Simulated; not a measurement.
# F6TlCs3, a composed functional: a self-consistent calculation at fixed positions

Program: an electronic-structure code (development build), plane waves with its own PAW datasets. The cell is strained, with displaced atoms. It was generated, and needn't be a real material.

## Input

Lengths are in Å, energies in eV and positions fractional. Keys for the starting density, mixing and convergence are left out.

```yaml
crystal:
  lattice:
    - [0.122139, 6.943785, 0.284341]
    - [6.941734, 0.122139, -0.055169]
    - [3.571099, 3.331117, -4.797609]
  atoms:
    - { symbol: F, position: [0.0233, 0.301676, 0.990245] }
    - { symbol: F, position: [0.298151, 0.995645, 0.001795] }
    - { symbol: F, position: [0.980001, 0.707577, 0.995108] }
    - { symbol: F, position: [0.702672, 0.998554, 0.998082] }
    - { symbol: Tl, position: [0.989423, 0.017541, 0.993436] }
    - { symbol: F, position: [0.209635, 0.219133, 0.586105] }
    - { symbol: F, position: [0.782912, 0.796465, 0.431823] }
    - { symbol: Cs, position: [0.498472, 0.492975, 0.012213] }
    - { symbol: Cs, position: [0.738104, 0.239865, 0.517436] }
    - { symbol: Cs, position: [0.251367, 0.758918, 0.493844] }
kpoints:
  mp_grid: { grid: [3, 3, 4], shift: [0.0, 0.0, 0.0] }
magnetization:
  spin_polarized: false
scf:
  occupations: { method: tetrahedron }
  lower_state_search: "off"
hamiltonian:
  pseudopotentials: { kind: paw }
  xc: { exchange: r2scan, correlation: pbesol }
basis:
  ecutwfc: 500
```

## Result

- Free energy: -33436.5098 eV per cell, -3343.6510 eV per atom (its zero depends on the PAW datasets)
- Valence electrons: 82
- k-points at the start of the run: 19
- Spin: not polarised

Electrons near each atom are the smooth valence density's integral over a sphere (radii in Å: F 0.96, Tl 1.40, Cs 1.40). The spheres may overlap, only waves up to 11 Å⁻¹ are summed, and the values aren't ionic charges.

| Atom | Electrons |
|---|---|
| F 1 | 6.79 |
| F 2 | 6.75 |
| F 3 | 6.74 |
| F 4 | 6.80 |
| Tl 5 | 11.67 |
| F 6 | 6.78 |
| F 7 | 6.74 |
| Cs 8 | 6.69 |
| Cs 9 | 6.71 |
| Cs 10 | 6.71 |

Long-wave Fourier components of the smooth valence density, as its integral over the cell times exp(-iG·r), in electrons:

| h k l | d, Å | Re | Im |
|---|---|---|---|
| 1 0 0 | 5.887 | 16.0 | 0.53 |
| 0 1 1 | 5.711 | 17.2 | -0.65 |
| 0 1 0 | 5.614 | 17.5 | -1.12 |
| 1 0 1 | 5.447 | 16.2 | 1.82 |
| 1 1 1 | 4.992 | 7.78 | -1.36 |
| 0 0 1 | 4.899 | 18.7 | 1.61 |
| 1 -1 0 | 4.814 | 10.8 | 2.09 |
| 1 1 0 | 3.580 | 0.79 | 0.59 |
| 1 -1 -1 | 3.560 | 3.97 | 0.45 |
| 0 2 1 | 3.469 | 33.2 | -2.86 |
| 2 0 1 | 3.461 | 33.1 | 1.61 |
| 1 1 2 | 3.418 | 0.38 | 0.80 |
| 1 -1 1 | 3.320 | 2.10 | 0.92 |
| 2 1 1 | 3.053 | -8.43 | 0.27 |

This state isn't known to be the ground state.
